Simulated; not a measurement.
# BrF2, PBE: a self-consistent calculation at fixed positions

Program: an electronic-structure code (development build), plane waves with its own PAW datasets. The system is an isolated atom, molecule or cluster in a periodic box.

## Input

Lengths are in Å, energies in eV and positions fractional. Keys for the starting density, mixing and convergence are left out.

```yaml
crystal:
  lattice:
    - [10.381676, 0.0, 0.0]
    - [0.0, 10.246314, 0.0]
    - [0.0, 0.0, 12.950698]
  atoms:
    - { symbol: Br, position: [0.494942759, 0.513806926, 0.503874916] }
    - { symbol: F, position: [0.469685563, 0.475890481, 0.37651433] }
    - { symbol: F, position: [0.530314437, 0.524109519, 0.62348567] }
kpoints:
  mp_grid: { grid: [1, 1, 1], shift: [0.0, 0.0, 0.0] }
magnetization:
  spin_polarized: true
scf:
  occupations: { method: fermi_dirac }
hamiltonian:
  pseudopotentials: { kind: paw }
  xc: pbe
basis:
  ecutwfc: 420
```

## Result

- Free energy: -4394.7092 eV per cell, -1464.9031 eV per atom (its zero depends on the PAW datasets)
- Energy extrapolated to zero smearing: -4394.6460 eV per cell
- Valence electrons: 21
- k-points at the start of the run: 1
- Spin: collinear
- Total spin moment of the cell: about -1.0 μB

Electrons near each atom are the smooth valence density's integral over a sphere (radii in Å: Br 1.40, F 0.96). The spheres may overlap, only waves up to 11 Å⁻¹ are summed, and the values aren't ionic charges. The spin moments are the program's own, from other spheres that don't overlap.

| Atom | Electrons | Spin moment, μB |
|---|---|---|
| Br 1 | 7.72 | -0.14 |
| F 2 | 6.73 | -0.18 |
| F 3 | 6.84 | -0.15 |

Long-wave Fourier components of the smooth valence density, as its integral over the cell times exp(-iG·r), in electrons:

| h k l | d, Å | Re | Im |
|---|---|---|---|
| 0 0 1 | 12.951 | -16.4 | 0.10 |
| 1 0 0 | 10.382 | -19.9 | -0.21 |
| 0 1 0 | 10.246 | -19.9 | 0.52 |
| 1 0 1 | 8.100 | 13.7 | 0.11 |
| 1 0 -1 | 8.100 | 17.3 | 0.29 |
| 0 1 1 | 8.036 | 14.1 | -0.60 |
| 0 1 -1 | 8.036 | 17.0 | -0.41 |
| 1 1 0 | 7.293 | 18.5 | -0.29 |
| 1 -1 0 | 7.293 | 19.3 | 0.68 |
| 0 0 2 | 6.475 | 5.70 | -0.19 |
| 1 1 1 | 6.354 | -11.2 | 0.37 |
| 1 1 -1 | 6.354 | -17.5 | 0.19 |
| 1 -1 1 | 6.354 | -14.6 | -0.56 |
| 1 -1 -1 | 6.354 | -15.3 | -0.73 |

This state isn't known to be the ground state.
